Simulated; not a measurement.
# Mo4, PBEsol: a self-consistent calculation at fixed positions

Program: an electronic-structure code (development build), plane waves with its own PAW datasets. The cell is a known structure type with other elements put in, at an estimated volume. It was generated, and needn't be a real material.

## Input

Lengths are in Å, energies in eV and positions fractional. Keys for the starting density, mixing and convergence are left out.

```yaml
crystal:
  lattice:
    - [7.29959919, 0.0, 0.0]
    - [0.0, 7.53206417, 0.0]
    - [0.0, 0.0, 3.84268593]
  atoms:
    - { symbol: Mo, position: [0.25, 0.032, 0.062], spin: 2, spin_axis: [1.0, 0.0, 0.0] }
    - { symbol: Mo, position: [0.25, 0.532, 0.938], spin: 2, spin_axis: [-0.5, 0.86602, 0.0] }
    - { symbol: Mo, position: [0.75, 0.968, 0.938], spin: 2, spin_axis: [-0.49999, -0.86603, 0.0] }
    - { symbol: Mo, position: [0.75, 0.468, 0.062], spin: 2, spin_axis: [1.0, 1.0e-05, 0.0] }
kpoints:
  mp_grid: { grid: [3, 3, 5], shift: [0.5, 0.0, 0.5] }
magnetization:
  noncollinear: true
  spin_orbit: false
scf:
  occupations: { method: fermi_dirac }
hamiltonian:
  pseudopotentials: { kind: paw }
  xc: pbesol
basis:
  ecutwfc: 420
```

## Result

- Free energy: -19567.3873 eV per cell, -4891.8468 eV per atom (its zero depends on the PAW datasets)
- Energy extrapolated to zero smearing: -19567.3569 eV per cell
- Valence electrons: 56
- k-points at the start of the run: 16
- Spin: spinor wavefunctions
- Total spin moment of the cell: about (0.0, 0.0, 0.0) μB

Electrons near each atom are the smooth valence density's integral over a sphere (radii in Å: Mo 1.40). The spheres may overlap, only waves up to 11 Å⁻¹ are summed, and the values aren't ionic charges. The spin moments are the program's own, under a smooth weight round each atom that overlaps its neighbours', so an atom can show some of a neighbour's spin and they needn't add up to the total.

| Atom | Electrons | Spin moment (x, y, z), μB |
|---|---|---|
| Mo 1 | 12.05 | 2.95, 0.00, 0.00 |
| Mo 2 | 12.05 | -2.95, 0.00, 0.00 |
| Mo 3 | 12.05 | -2.95, 0.00, 0.00 |
| Mo 4 | 12.05 | 2.95, 0.00, 0.00 |

Long-wave Fourier components of the smooth valence density, as its integral over the cell times exp(-iG·r), in electrons:

| h k l | d, Å | Re | Im |
|---|---|---|---|
| 0 0 1 | 3.843 | 35.0 | 0.00 |
| 0 2 0 | 3.766 | 34.1 | 0.00 |
| 2 0 0 | 3.650 | -36.1 | 0.00 |
| 0 1 1 | 3.423 | -2.60 | 0.00 |
| 0 1 -1 | 3.423 | 2.60 | 0.00 |
| 1 2 0 | 3.347 | -13.2 | 0.00 |
| 1 -2 0 | 3.347 | 13.2 | 0.00 |
| 1 1 1 | 3.099 | -11.8 | 0.00 |
| 1 1 -1 | 3.099 | 11.8 | 0.00 |
| 1 -1 1 | 3.099 | -11.8 | 0.00 |
| 1 -1 -1 | 3.099 | 11.8 | 0.00 |
| 0 2 1 | 2.690 | 23.5 | 0.00 |
| 0 2 -1 | 2.690 | 23.5 | 0.00 |
| 2 0 1 | 2.646 | -25.1 | 0.00 |

This state isn't known to be the ground state.
